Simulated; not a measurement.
# AsBa3, PBE: a self-consistent calculation at fixed positions

Program: an electronic-structure code (development build), plane waves with its own PAW datasets. The system is an isolated atom, molecule or cluster in a periodic box.

## Input

Lengths are in Å, energies in eV and positions fractional. Keys for the starting density, mixing and convergence are left out.

```yaml
crystal:
  lattice:
    - [14.173473, 0.0, 0.0]
    - [0.0, 11.539307, 0.0]
    - [0.0, 0.0, 11.864391]
  atoms:
    - { symbol: As, position: [0.486947764, 0.60989824, 0.444800199] }
    - { symbol: Ba, position: [0.682399362, 0.449375028, 0.46502701] }
    - { symbol: Ba, position: [0.466940618, 0.39010176, 0.620587007] }
    - { symbol: Ba, position: [0.317600638, 0.427378071, 0.379412993] }
kpoints:
  mp_grid: { grid: [1, 1, 1], shift: [0.0, 0.0, 0.0] }
magnetization:
  spin_polarized: false
scf:
  occupations: { method: fermi_dirac }
  lower_state_search: "off"
hamiltonian:
  pseudopotentials: { kind: paw }
  xc: pbe
basis:
  ecutwfc: 420
```

## Result

- Free energy: -22701.9147 eV per cell, -5675.4787 eV per atom (its zero depends on the PAW datasets)
- Energy extrapolated to zero smearing: -22701.8070 eV per cell
- Valence electrons: 45
- k-points at the start of the run: 1
- Spin: not polarised

Electrons near each atom are the smooth valence density's integral over a sphere (radii in Å: As 1.40, Ba 1.40). The spheres may overlap, only waves up to 11 Å⁻¹ are summed, and the values aren't ionic charges.

| Atom | Electrons |
|---|---|
| As 1 | 13.79 |
| Ba 2 | 7.32 |
| Ba 3 | 7.37 |
| Ba 4 | 7.33 |

Long-wave Fourier components of the smooth valence density, as its integral over the cell times exp(-iG·r), in electrons:

| h k l | d, Å | Re | Im |
|---|---|---|---|
| 1 0 0 | 14.174 | -31.9 | -3.14 |
| 0 0 1 | 11.864 | -36.1 | -6.96 |
| 0 1 0 | 11.539 | -34.9 | -2.90 |
| 1 0 1 | 9.098 | 23.2 | 3.10 |
| 1 0 -1 | 9.098 | 28.8 | -1.92 |
| 1 1 0 | 8.949 | 22.9 | 0.46 |
| 1 -1 0 | 8.949 | 25.5 | 3.28 |
| 0 1 1 | 8.272 | 32.0 | 6.60 |
| 0 1 -1 | 8.272 | 24.4 | -5.71 |
| 1 1 1 | 7.144 | -22.4 | 1.35 |
| 1 1 -1 | 7.144 | -16.7 | 4.52 |
| 1 -1 1 | 7.144 | -12.4 | -5.73 |
| 1 -1 -1 | 7.144 | -27.5 | 0.44 |
| 2 0 0 | 7.087 | 11.0 | 5.34 |

This state isn't known to be the ground state.
